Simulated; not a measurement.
# Cs4Te4Au4, PBE: a self-consistent calculation at fixed positions

Program: an electronic-structure code (development build), plane waves with its own PAW datasets. The cell is a slab in vacuum. It was generated, and needn't be a real material.

## Input

Lengths are in Å, energies in eV and positions fractional. Keys for the starting density, mixing and convergence are left out.

```yaml
crystal:
  lattice:
    - [4.694814, 0.0, 0.0]
    - [-0.15951, 10.881561, 0.0]
    - [0.0, 0.0, 24.09084849]
  atoms:
    - { symbol: Cs, position: [0.572822, 0.012257, 0.46585852] }
    - { symbol: Cs, position: [0.049807, 0.03048, 0.64716892] }
    - { symbol: Cs, position: [0.603367, 0.502183, 0.48632551] }
    - { symbol: Cs, position: [0.083085, 0.558109, 0.64366911] }
    - { symbol: Te, position: [0.561692, 0.765721, 0.35283108] }
    - { symbol: Te, position: [0.990583, 0.768183, 0.53671881] }
    - { symbol: Te, position: [0.056, 0.263249, 0.40940065] }
    - { symbol: Te, position: [0.530739, 0.307181, 0.59303391] }
    - { symbol: Au, position: [0.576143, 0.252744, 0.35436386] }
    - { symbol: Au, position: [0.084983, 0.264494, 0.5364451] }
    - { symbol: Au, position: [0.123162, 0.72923, 0.41588318] }
    - { symbol: Au, position: [0.615748, 0.825278, 0.58244274] }
kpoints:
  mp_grid: { grid: [4, 2, 1], shift: [0.0, 0.5, 0.0] }
magnetization:
  spin_polarized: false
scf:
  occupations: { method: gaussian, width: 0.0576 }
  lower_state_search: "off"
hamiltonian:
  pseudopotentials: { kind: paw }
  xc: pbe
efield:
  axis: 3
  dipole_correction: true
basis:
  ecutwfc: 420
```

## Result

- Free energy: -103202.0076 eV per cell, -8600.1673 eV per atom (its zero depends on the PAW datasets)
- Energy extrapolated to zero smearing: -103201.9977 eV per cell
- Valence electrons: 176
- k-points at the start of the run: 4
- Spin: not polarised

Electrons near each atom are the smooth valence density's integral over a sphere (radii in Å: Cs 1.40, Te 1.40, Au 1.40). The spheres may overlap, only waves up to 11 Å⁻¹ are summed, and the values aren't ionic charges.

| Atom | Electrons |
|---|---|
| Cs 1 | 6.70 |
| Cs 2 | 6.68 |
| Cs 3 | 6.71 |
| Cs 4 | 6.69 |
| Te 5 | 14.01 |
| Te 6 | 14.53 |
| Te 7 | 14.09 |
| Te 8 | 14.19 |
| Au 9 | 17.74 |
| Au 10 | 17.81 |
| Au 11 | 17.74 |
| Au 12 | 18.14 |

Long-wave Fourier components of the smooth valence density, as its integral over the cell times exp(-iG·r), in electrons:

| h k l | d, Å | Re | Im |
|---|---|---|---|
| 0 0 1 | 24.091 | -142 | -8.50 |
| 0 0 2 | 12.045 | 63.8 | 6.39 |
| 0 1 0 | 10.882 | 0.92 | -0.38 |
| 0 1 1 | 9.917 | -2.28 | 1.08 |
| 0 1 -1 | 9.917 | 1.60 | -1.95 |
| 0 1 2 | 8.075 | 1.20 | -0.45 |
| 0 1 -2 | 8.075 | -2.78 | 4.90 |
| 0 0 3 | 8.030 | 10.3 | 8.06 |
| 0 1 3 | 6.461 | 1.62 | 0.00 |
| 0 1 -3 | 6.461 | 1.14 | -6.54 |
| 0 0 4 | 6.023 | -44.2 | -26.0 |
| 0 2 0 | 5.441 | -84.2 | 21.8 |
| 0 2 1 | 5.307 | 62.1 | 7.40 |
| 0 2 -1 | 5.307 | 75.0 | -46.8 |

This state isn't known to be the ground state.
